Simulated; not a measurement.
# Co3B2Ce, r2SCAN: a self-consistent calculation at fixed positions

Program: an electronic-structure code (development build), plane waves with its own PAW datasets. The cell is strained, with displaced atoms. It was generated, and needn't be a real material.

## Input

Lengths are in Å, energies in eV and positions fractional. Keys for the starting density, mixing and convergence are left out.

```yaml
crystal:
  lattice:
    - [2.293358, 4.185198, -0.212432]
    - [-2.675621, 4.405898, 0.01452]
    - [-0.136234, -0.06859, 3.063741]
  atoms:
    - { symbol: Co, position: [0.505815, 0.491835, 0.498305] }
    - { symbol: Co, position: [0.500912, 0.001247, 0.503444] }
    - { symbol: Co, position: [0.99927, 0.500218, 0.508723] }
    - { symbol: B, position: [0.328604, 0.336007, 0.990764] }
    - { symbol: B, position: [0.659478, 0.670008, 0.000886] }
    - { symbol: Ce, position: [0.991395, 0.007579, 0.005485] }
kpoints:
  mp_grid: { grid: [5, 4, 6], shift: [0.0, 0.0, 0.0] }
magnetization:
  spin_polarized: false
scf:
  occupations: { method: fermi_dirac }
  lower_state_search: "off"
hamiltonian:
  pseudopotentials: { kind: paw }
  xc: r2scan
basis:
  ecutwfc: 500
```

## Result

- Free energy: -22299.2015 eV per cell, -3716.5336 eV per atom (its zero depends on the PAW datasets)
- Energy extrapolated to zero smearing: -22299.1500 eV per cell
- Valence electrons: 69
- k-points at the start of the run: 62
- Spin: not polarised

Electrons near each atom are the smooth valence density's integral over a sphere (radii in Å: Co 1.39, B 1.15, Ce 1.40). The spheres may overlap, only waves up to 11 Å⁻¹ are summed, and the values aren't ionic charges.

| Atom | Electrons |
|---|---|
| Co 1 | 17.48 |
| Co 2 | 17.41 |
| Co 3 | 17.60 |
| B 4 | 3.10 |
| B 5 | 3.04 |
| Ce 6 | 9.60 |

Long-wave Fourier components of the smooth valence density, as its integral over the cell times exp(-iG·r), in electrons:

| h k l | d, Å | Re | Im |
|---|---|---|---|
| 0 1 0 | 4.458 | -9.30 | -1.18 |
| 1 1 0 | 4.279 | -9.32 | 0.38 |
| 1 0 0 | 4.117 | -9.38 | 0.99 |
| 0 0 1 | 3.051 | -30.7 | 0.77 |
| 0 1 1 | 2.588 | 13.9 | 0.12 |
| 1 0 -1 | 2.581 | 13.8 | -0.78 |
| 1 2 0 | 2.575 | -6.31 | -0.64 |
| 1 1 -1 | 2.547 | 13.8 | 0.87 |
| 1 -1 0 | 2.469 | -6.58 | -0.65 |
| 0 1 -1 | 2.454 | 13.1 | 0.92 |
| 1 1 1 | 2.426 | 13.0 | -1.39 |
| 2 1 0 | 2.377 | -6.68 | 0.21 |
| 1 0 1 | 2.340 | 12.6 | -0.03 |
| 0 2 0 | 2.229 | 32.7 | 0.71 |

This state isn't known to be the ground state.
